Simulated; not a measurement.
# Bi2Cd2I2Se4, a composed functional: a self-consistent calculation at fixed positions

Program: an electronic-structure code (development build), plane waves with its own PAW datasets. The cell is strained, with displaced atoms. It was generated, and needn't be a real material.

## Input

Lengths are in Å, energies in eV and positions fractional. Keys for the starting density, mixing and convergence are left out.

```yaml
crystal:
  lattice:
    - [-0.060082, 4.273293, -0.033436]
    - [6.872881, -2.23453, -0.021202]
    - [0.213445, 0.079049, -10.246454]
  atoms:
    - { symbol: Bi, position: [0.315046, 0.582303, 0.318444] }
    - { symbol: Bi, position: [0.722999, 0.435798, 0.676054] }
    - { symbol: Cd, position: [0.967022, 0.997946, 0.497999] }
    - { symbol: Cd, position: [0.009834, 0.029066, 0.003481] }
    - { symbol: I, position: [0.35188, 0.706922, 0.927496] }
    - { symbol: I, position: [0.646758, 0.266403, 0.073407] }
    - { symbol: Se, position: [0.952147, 0.843216, 0.255236] }
    - { symbol: Se, position: [0.092062, 0.160898, 0.750454] }
    - { symbol: Se, position: [0.340906, 0.729181, 0.55181] }
    - { symbol: Se, position: [0.614234, 0.286861, 0.449636] }
kpoints:
  mp_grid: { grid: [3, 2, 1], shift: [0, 0, 0] }
magnetization:
  spin_polarized: false
scf:
  occupations: { method: fermi_dirac }
hamiltonian:
  pseudopotentials: { kind: paw }
  xc: { exchange: pbe, correlation: pbe, exx: { coeff: 0.347 } }
basis:
  ecutwfc: 420
```

## Result

The hybrid ran on the mesh above. Its free energy and density were then corrected to a 5×3×2 mesh, by adding the change that a PBE run showed between the two meshes.

- Free energy: -78237.5745 eV per cell, -7823.7575 eV per atom (its zero depends on the PAW datasets)
- Valence electrons: 168
- k-points at the start of the run: 4
- Spin: not polarised

Electrons near each atom are the smooth valence density's integral over a sphere (radii in Å: Bi 1.40, Cd 1.40, I 1.40, Se 1.40). The spheres may overlap, only waves up to 11 Å⁻¹ are summed, and the values aren't ionic charges.

| Atom | Electrons |
|---|---|
| Bi 1 | 12.63 |
| Bi 2 | 12.62 |
| Cd 3 | 18.54 |
| Cd 4 | 18.60 |
| I 5 | 15.10 |
| I 6 | 15.15 |
| Se 7 | 15.01 |
| Se 8 | 14.97 |
| Se 9 | 15.06 |
| Se 10 | 15.07 |

Long-wave Fourier components of the smooth valence density, as its integral over the cell times exp(-iG·r), in electrons:

| h k l | d, Å | Re | Im |
|---|---|---|---|
| 0 0 1 | 10.244 | -12.7 | -0.77 |
| 0 1 0 | 6.838 | 18.2 | -2.13 |
| 0 1 1 | 5.759 | 21.0 | -6.63 |
| 0 1 -1 | 5.619 | -3.27 | -2.79 |
| 0 0 2 | 5.122 | 31.3 | -0.05 |
| 0 1 2 | 4.153 | 9.85 | -4.80 |
| 1 -1 0 | 4.111 | 16.6 | 0.75 |
| 0 1 -2 | 4.048 | 34.3 | -2.01 |
| 1 0 0 | 4.044 | 16.6 | -2.66 |
| 1 -1 1 | 3.825 | -8.58 | 2.98 |
| 1 -1 -1 | 3.806 | 11.0 | 3.87 |
| 1 0 1 | 3.792 | 12.9 | -1.88 |
| 1 0 -1 | 3.733 | -3.97 | -3.55 |
| 0 2 0 | 3.419 | -13.6 | -7.10 |

This state isn't known to be the ground state.
